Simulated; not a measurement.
# Ir3ScBFe2SnTi, a composed functional: a self-consistent calculation at fixed positions

Program: an electronic-structure code (development build), plane waves with its own PAW datasets. The cell is a stack of two films. It was generated, and needn't be a real material.

## Input

Lengths are in Å, energies in eV and positions fractional. Keys for the starting density, mixing and convergence are left out.

```yaml
crystal:
  lattice:
    - [3.972066, 0.042276, -0.017145]
    - [-0.059787, -5.721856, -0.008562]
    - [-0.022861, 0.008072, 5.394894]
  atoms:
    - { symbol: Ir, position: [0.332696, 0.021901, 0.352781] }
    - { symbol: Ir, position: [0.821618, 0.269867, 0.115025] }
    - { symbol: Ir, position: [0.817818, 0.779755, 0.109269] }
    - { symbol: Sc, position: [0.301351, 0.5207, 0.351107] }
    - { symbol: B, position: [0.81248, 0.028894, 0.362274] }
    - { symbol: Fe, position: [0.504008, 0.361488, 0.749679] }
    - { symbol: Fe, position: [0.501992, 0.856419, 0.743588] }
    - { symbol: Sn, position: [0.985997, 0.100159, 0.761948] }
    - { symbol: Ti, position: [0.989054, 0.616923, 0.744948] }
kpoints:
  mp_grid: { grid: [5, 3, 4], shift: [0.0, 0.5, 0.0] }
magnetization:
  spin_polarized: false
scf:
  occupations: { method: fermi_dirac, width: 0.0872 }
  lower_state_search: "off"
hamiltonian:
  pseudopotentials: { kind: paw }
  xc: { exchange: { rpbe: 0.41, pbe: 0.59 }, correlation: pbe }
basis:
  ecutwfc: 420
```

## Result

- Free energy: -55605.3930 eV per cell, -6178.3770 eV per atom (its zero depends on the PAW datasets)
- Energy extrapolated to zero smearing: -55605.2725 eV per cell
- Valence electrons: 123
- k-points at the start of the run: 31
- Spin: not polarised

Electrons near each atom are the smooth valence density's integral over a sphere (radii in Å: Ir 1.40, Sc 1.40, B 1.15, Fe 1.40, Sn 1.40, Ti 1.40). The spheres may overlap, only waves up to 11 Å⁻¹ are summed, and the values aren't ionic charges.

| Atom | Electrons |
|---|---|
| Ir 1 | 16.54 |
| Ir 2 | 16.64 |
| Ir 3 | 16.48 |
| Sc 4 | 9.90 |
| B 5 | 4.05 |
| Fe 6 | 16.18 |
| Fe 7 | 16.44 |
| Sn 8 | 13.25 |
| Ti 9 | 11.62 |

Long-wave Fourier components of the smooth valence density, as its integral over the cell times exp(-iG·r), in electrons:

| h k l | d, Å | Re | Im |
|---|---|---|---|
| 0 1 0 | 5.721 | 10.0 | -1.13 |
| 0 0 1 | 5.395 | 6.24 | 11.3 |
| 1 0 0 | 3.971 | -4.88 | 8.04 |
| 0 1 -1 | 3.931 | -1.33 | 4.11 |
| 0 1 1 | 3.919 | -4.46 | -4.45 |
| 1 -1 0 | 3.295 | -0.79 | -0.53 |
| 1 1 0 | 3.231 | -0.71 | -0.79 |
| 1 0 -1 | 3.211 | 12.6 | 31.0 |
| 1 0 1 | 3.185 | 11.1 | 14.9 |
| 0 2 0 | 2.860 | -3.28 | 8.63 |
| 1 -1 -1 | 2.819 | 3.23 | -1.32 |
| 1 -1 1 | 2.805 | 1.62 | 4.55 |
| 1 1 -1 | 2.782 | 2.97 | -2.17 |
| 1 1 1 | 2.761 | 1.61 | 3.88 |

This state isn't known to be the ground state.
